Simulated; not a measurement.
# Br4Se4, PBE: a self-consistent calculation at fixed positions

Program: an electronic-structure code (development build), plane waves with its own PAW datasets. The cell is strained, with displaced atoms. It was generated, and needn't be a real material.

## Input

Lengths are in Å, energies in eV and positions fractional. Keys for the starting density, mixing and convergence are left out.

```yaml
crystal:
  lattice:
    - [-13.8775, 0.022953, 0.329699]
    - [-0.056705, -3.254475, 2.518297]
    - [-0.067708, 3.338186, 2.624634]
  atoms:
    - { symbol: Br, position: [0.828388, 0.934864, 0.080136] }
    - { symbol: Br, position: [0.179109, 0.075174, 0.944193] }
    - { symbol: Br, position: [0.664084, 0.442339, 0.539389] }
    - { symbol: Br, position: [0.329413, 0.546357, 0.410384] }
    - { symbol: Se, position: [0.946377, 0.221272, 0.475077] }
    - { symbol: Se, position: [0.047193, 0.433305, 0.16389] }
    - { symbol: Se, position: [0.552556, 0.681437, 0.980195] }
    - { symbol: Se, position: [0.451529, 0.934002, 0.680868] }
kpoints:
  mp_grid: { grid: [2, 5, 5], shift: [0.0, 0.0, 0.5] }
magnetization:
  spin_polarized: false
scf:
  occupations: { method: fermi_dirac }
  lower_state_search: "off"
hamiltonian:
  pseudopotentials: { kind: paw }
  xc: pbe
basis:
  ecutwfc: 420
```

## Result

- Free energy: -33009.2262 eV per cell, -4126.1533 eV per atom (its zero depends on the PAW datasets)
- Energy extrapolated to zero smearing: -33009.2248 eV per cell
- Valence electrons: 92
- k-points at the start of the run: 26
- Spin: not polarised

Electrons near each atom are the smooth valence density's integral over a sphere (radii in Å: Br 1.40, Se 1.40). The spheres may overlap, only waves up to 11 Å⁻¹ are summed, and the values aren't ionic charges.

| Atom | Electrons |
|---|---|
| Br 1 | 5.98 |
| Br 2 | 6.03 |
| Br 3 | 6.03 |
| Br 4 | 5.98 |
| Se 5 | 14.93 |
| Se 6 | 15.03 |
| Se 7 | 14.91 |
| Se 8 | 14.89 |

Long-wave Fourier components of the smooth valence density, as its integral over the cell times exp(-iG·r), in electrons:

| h k l | d, Å | Re | Im |
|---|---|---|---|
| 1 0 0 | 13.865 | -0.61 | 0.71 |
| 2 0 0 | 6.933 | 34.1 | 0.47 |
| 3 0 0 | 4.622 | 0.15 | 2.77 |
| 0 0 1 | 4.116 | 1.18 | -1.63 |
| 1 0 1 | 3.989 | -4.43 | -25.2 |
| 0 1 0 | 3.989 | -3.28 | -1.48 |
| 1 0 -1 | 3.904 | -5.76 | 22.9 |
| 1 1 0 | 3.871 | -7.96 | -32.2 |
| 1 -1 0 | 3.798 | -7.13 | 30.3 |
| 2 0 1 | 3.603 | -4.31 | -19.2 |
| 2 1 0 | 3.513 | 1.29 | 16.2 |
| 2 0 -1 | 3.479 | 5.50 | -20.7 |
| 4 0 0 | 3.466 | 8.35 | 0.12 |
| 2 -1 0 | 3.405 | -6.65 | 16.8 |

This state isn't known to be the ground state.
